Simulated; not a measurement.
# Na4O3Pt2, r2SCAN: a self-consistent calculation at fixed positions

Program: an electronic-structure code (development build), plane waves with its own PAW datasets. The cell is a crystal's, with a point defect. It was generated, and needn't be a real material.

## Input

Lengths are in Å, energies in eV and positions fractional. Keys for the starting density, mixing and convergence are left out.

```yaml
crystal:
  lattice:
    - [-2.292308, 1.507444, 4.726549]
    - [4.575845, 0.010761, -0.007695]
    - [0.014641, 6.142968, -0.029821]
  atoms:
    - { symbol: Na, position: [0.647106, 0.336815, 0.843252] }
    - { symbol: Na, position: [0.663798, 0.334396, 0.332686] }
    - { symbol: Na, position: [0.37259, 0.66361, 0.694829] }
    - { symbol: Na, position: [0.351567, 0.692658, 0.148695] }
    - { symbol: O, position: [0.721701, 0.800935, 0.308826] }
    - { symbol: O, position: [0.281758, 0.120212, 0.182447] }
    - { symbol: O, position: [0.270436, 0.114704, 0.679162] }
    - { symbol: Pt, position: [0.962323, 0.028107, 0.051014] }
    - { symbol: Pt, position: [0.981052, 0.963983, 0.489355] }
kpoints:
  mp_grid: { grid: [4, 5, 3], shift: [0.0, 0.0, 0.0] }
magnetization:
  spin_polarized: true
scf:
  occupations: { method: gaussian, width: 0.0105 }
hamiltonian:
  pseudopotentials: { kind: paw }
  xc: r2scan
total_charge: -1
basis:
  ecutwfc: 500
```

## Result

- Free energy: -32722.0071 eV per cell, -3635.7786 eV per atom (its zero depends on the PAW datasets)
- Energy extrapolated to zero smearing: -32722.0071 eV per cell
- Valence electrons: 91
- k-points at the start of the run: 31
- Spin: collinear
- Total spin moment of the cell: about -1.0 μB

Electrons near each atom are the smooth valence density's integral over a sphere (radii in Å: Na 1.40, O 0.95, Pt 1.40). The spheres may overlap, only waves up to 11 Å⁻¹ are summed, and the values aren't ionic charges. The spin moments are the program's own, from other spheres that don't overlap.

| Atom | Electrons | Spin moment, μB |
|---|---|---|
| Na 1 | 8.44 | 0.00 |
| Na 2 | 8.67 | 0.00 |
| Na 3 | 8.45 | 0.00 |
| Na 4 | 8.55 | 0.00 |
| O 5 | 6.01 | -0.01 |
| O 6 | 5.79 | -0.21 |
| O 7 | 5.65 | -0.03 |
| Pt 8 | 17.73 | -0.14 |
| Pt 9 | 17.38 | -0.21 |

Long-wave Fourier components of the smooth valence density, as its integral over the cell times exp(-iG·r), in electrons:

| h k l | d, Å | Re | Im |
|---|---|---|---|
| 0 0 1 | 5.859 | -0.36 | -10.3 |
| 1 0 0 | 4.730 | 7.16 | 1.01 |
| 1 0 1 | 4.379 | 4.49 | -7.50 |
| 1 -1 0 | 4.125 | 24.0 | -2.23 |
| 0 1 0 | 4.114 | 22.1 | -0.95 |
| 0 1 1 | 3.605 | 1.38 | -12.4 |
| 1 -1 1 | 3.593 | -2.76 | 0.04 |
| 1 0 -1 | 3.236 | -7.74 | 2.90 |
| 1 -1 -1 | 3.189 | -6.21 | 11.1 |
| 0 1 -1 | 3.171 | -4.17 | 2.10 |
| 0 0 2 | 2.930 | -2.70 | -7.72 |
| 1 0 2 | 2.913 | 2.22 | 2.06 |
| 2 -1 1 | 2.627 | 7.04 | 5.25 |
| 1 1 1 | 2.626 | 3.78 | -1.85 |

This state isn't known to be the ground state.
